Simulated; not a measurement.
# Sr8O7C, r2SCAN: a self-consistent calculation at fixed positions

Program: an electronic-structure code (development build), plane waves with its own PAW datasets. The cell is a crystal's, with a point defect. It was generated, and needn't be a real material.

## Input

Lengths are in Å, energies in eV and positions fractional. Keys for the starting density, mixing and convergence are left out.

```yaml
crystal:
  lattice:
    - [0.0, 5.19644952, 5.19644952]
    - [5.19644952, 0.0, 5.19644952]
    - [5.19644952, 5.19644952, 0.0]
  atoms:
    - { symbol: Sr, position: [0.0, 0.0, 0.0] }
    - { symbol: Sr, position: [0.0, 0.0, 0.5] }
    - { symbol: Sr, position: [0.0, 0.5, 0.0] }
    - { symbol: Sr, position: [0.0, 0.5, 0.5] }
    - { symbol: Sr, position: [0.5, 0.0, 0.0] }
    - { symbol: Sr, position: [0.5, 0.0, 0.5] }
    - { symbol: Sr, position: [0.5, 0.5, 0.0] }
    - { symbol: Sr, position: [0.5, 0.5, 0.5] }
    - { symbol: O, position: [0.25, 0.25, 0.25] }
    - { symbol: O, position: [0.25, 0.25, 0.75] }
    - { symbol: O, position: [0.25, 0.75, 0.25] }
    - { symbol: O, position: [0.25, 0.75, 0.75] }
    - { symbol: O, position: [0.75, 0.25, 0.25] }
    - { symbol: O, position: [0.75, 0.25, 0.75] }
    - { symbol: O, position: [0.75, 0.75, 0.25] }
    - { symbol: C, position: [0.75, 0.75, 0.75], spin: 2.0 }
kpoints:
  mp_grid: { grid: [3, 3, 3], shift: [0.0, 0.0, 0.0] }
magnetization:
  spin_polarized: true
scf:
  occupations: { method: fermi_dirac, width: 0.0178 }
hamiltonian:
  pseudopotentials: { kind: paw }
  xc: r2scan
basis:
  ecutwfc: 500
```

## Result

- Free energy: -32693.0574 eV per cell, -2043.3161 eV per atom (its zero depends on the PAW datasets)
- Energy extrapolated to zero smearing: -32693.0574 eV per cell
- Valence electrons: 126
- k-points at the start of the run: 14 (the crystal's symmetry wasn't imposed)
- Spin: collinear
- Total spin moment of the cell: about 2.0 μB

Electrons near each atom are the smooth valence density's integral over a sphere (radii in Å: Sr 1.40, O 0.95, C 1.06). The spheres may overlap, only waves up to 11 Å⁻¹ are summed, and the values aren't ionic charges. The spin moments are the program's own, from other spheres that don't overlap.

| Atom | Electrons | Spin moment, μB |
|---|---|---|
| Sr 1 | 8.11 | 0.00 |
| Sr 2 | 8.14 | 0.02 |
| Sr 3 | 8.13 | 0.04 |
| Sr 4 | 8.14 | 0.02 |
| Sr 5 | 8.14 | 0.02 |
| Sr 6 | 8.13 | 0.04 |
| Sr 7 | 8.14 | 0.02 |
| Sr 8 | 8.11 | 0.00 |
| O 9 | 5.64 | 0.05 |
| O 10 | 5.65 | 0.01 |
| O 11 | 5.65 | 0.01 |
| O 12 | 5.65 | 0.01 |
| O 13 | 5.65 | 0.01 |
| O 14 | 5.65 | 0.00 |
| O 15 | 5.65 | 0.01 |
| C 16 | 3.54 | 1.29 |

Long-wave Fourier components of the smooth valence density, as its integral over the cell times exp(-iG·r), in electrons:

| h k l | d, Å | Re | Im |
|---|---|---|---|
| 0 0 1 | 6.000 | 0.00 | -2.08 |
| 0 1 0 | 6.000 | 0.00 | -2.17 |
| 1 0 0 | 6.000 | 0.00 | -2.08 |
| 1 1 1 | 6.000 | 0.00 | 2.17 |
| 0 1 1 | 5.196 | 2.20 | 0.00 |
| 1 0 1 | 5.196 | 2.09 | 0.00 |
| 1 1 0 | 5.196 | 2.20 | 0.00 |
| 1 2 1 | 3.674 | -2.46 | 0.00 |
| 2 1 1 | 3.674 | -2.19 | 0.00 |
| 0 1 -1 | 3.674 | -2.19 | 0.00 |
| 1 0 -1 | 3.674 | -2.08 | 0.00 |
| 1 1 2 | 3.674 | -2.19 | 0.00 |
| 1 -1 0 | 3.674 | -2.19 | 0.00 |
| 0 1 2 | 3.134 | 0.00 | 2.12 |

This state isn't known to be the ground state.
